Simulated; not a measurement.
# Cd2Cu2F8, r2SCAN: a self-consistent calculation at fixed positions

Program: an electronic-structure code (development build), plane waves with its own PAW datasets. The cell is strained, with displaced atoms. It was generated, and needn't be a real material.

## Input

Lengths are in Å, energies in eV and positions fractional. Keys for the starting density, mixing and convergence are left out.

```yaml
crystal:
  lattice:
    - [0.062794, 5.501357, -0.046749]
    - [5.46283, 0.062794, 0.030461]
    - [2.733311, 2.82735, -5.330496]
  atoms:
    - { symbol: Cd, position: [0.242493, 0.24189, 0.527031] }
    - { symbol: Cd, position: [0.771023, 0.772401, 0.473482] }
    - { symbol: Cu, position: [0.504523, 0.997814, 0.025785] }
    - { symbol: Cu, position: [0.993836, 0.483392, 0.020267] }
    - { symbol: F, position: [0.804949, 0.303759, 0.74101] }
    - { symbol: F, position: [0.360356, 0.445328, 0.710115] }
    - { symbol: F, position: [0.459692, 0.973458, 0.718447] }
    - { symbol: F, position: [0.926718, 0.779502, 0.740825] }
    - { symbol: F, position: [0.711038, 0.554557, 0.268485] }
    - { symbol: F, position: [0.165123, 0.670091, 0.260206] }
    - { symbol: F, position: [0.023996, 0.186637, 0.267441] }
    - { symbol: F, position: [0.579139, 0.067764, 0.255815] }
kpoints:
  mp_grid: { grid: [4, 4, 4], shift: [0.5, 0.0, 0.5] }
magnetization:
  spin_polarized: false
scf:
  occupations: { method: fermi_dirac }
  lower_state_search: "off"
hamiltonian:
  pseudopotentials: { kind: paw }
  xc: r2scan
basis:
  ecutwfc: 500
```

## Result

- Free energy: -36277.0436 eV per cell, -3023.0870 eV per atom (its zero depends on the PAW datasets)
- Energy extrapolated to zero smearing: -36276.9179 eV per cell
- Valence electrons: 134
- k-points at the start of the run: 32
- Spin: not polarised

Electrons near each atom are the smooth valence density's integral over a sphere (radii in Å: Cd 1.40, Cu 1.40, F 0.96). The spheres may overlap, only waves up to 11 Å⁻¹ are summed, and the values aren't ionic charges.

| Atom | Electrons |
|---|---|
| Cd 1 | 18.44 |
| Cd 2 | 18.55 |
| Cu 3 | 18.31 |
| Cu 4 | 18.61 |
| F 5 | 6.70 |
| F 6 | 6.68 |
| F 7 | 6.70 |
| F 8 | 6.68 |
| F 9 | 6.72 |
| F 10 | 6.70 |
| F 11 | 6.74 |
| F 12 | 6.72 |

Long-wave Fourier components of the smooth valence density, as its integral over the cell times exp(-iG·r), in electrons:

| h k l | d, Å | Re | Im |
|---|---|---|---|
| 0 0 1 | 5.322 | -5.97 | -4.99 |
| 1 0 1 | 4.920 | 4.38 | -2.39 |
| 0 1 0 | 4.882 | 1.81 | -3.25 |
| 1 0 0 | 4.852 | 2.95 | 6.20 |
| 0 1 1 | 4.837 | 3.00 | -1.57 |
| 1 1 1 | 3.921 | -7.41 | -1.13 |
| 1 -1 0 | 3.831 | -9.75 | -0.12 |
| 1 1 2 | 3.163 | -52.4 | 7.17 |
| 1 1 0 | 3.150 | -56.4 | 3.65 |
| 1 -1 1 | 3.139 | -53.5 | 7.56 |
| 1 -1 -1 | 3.080 | -58.5 | -5.23 |
| 1 0 2 | 3.005 | -9.11 | 1.18 |
| 0 1 -1 | 2.991 | -6.26 | -0.27 |
| 0 1 2 | 2.960 | -6.22 | -0.97 |

This state isn't known to be the ground state.
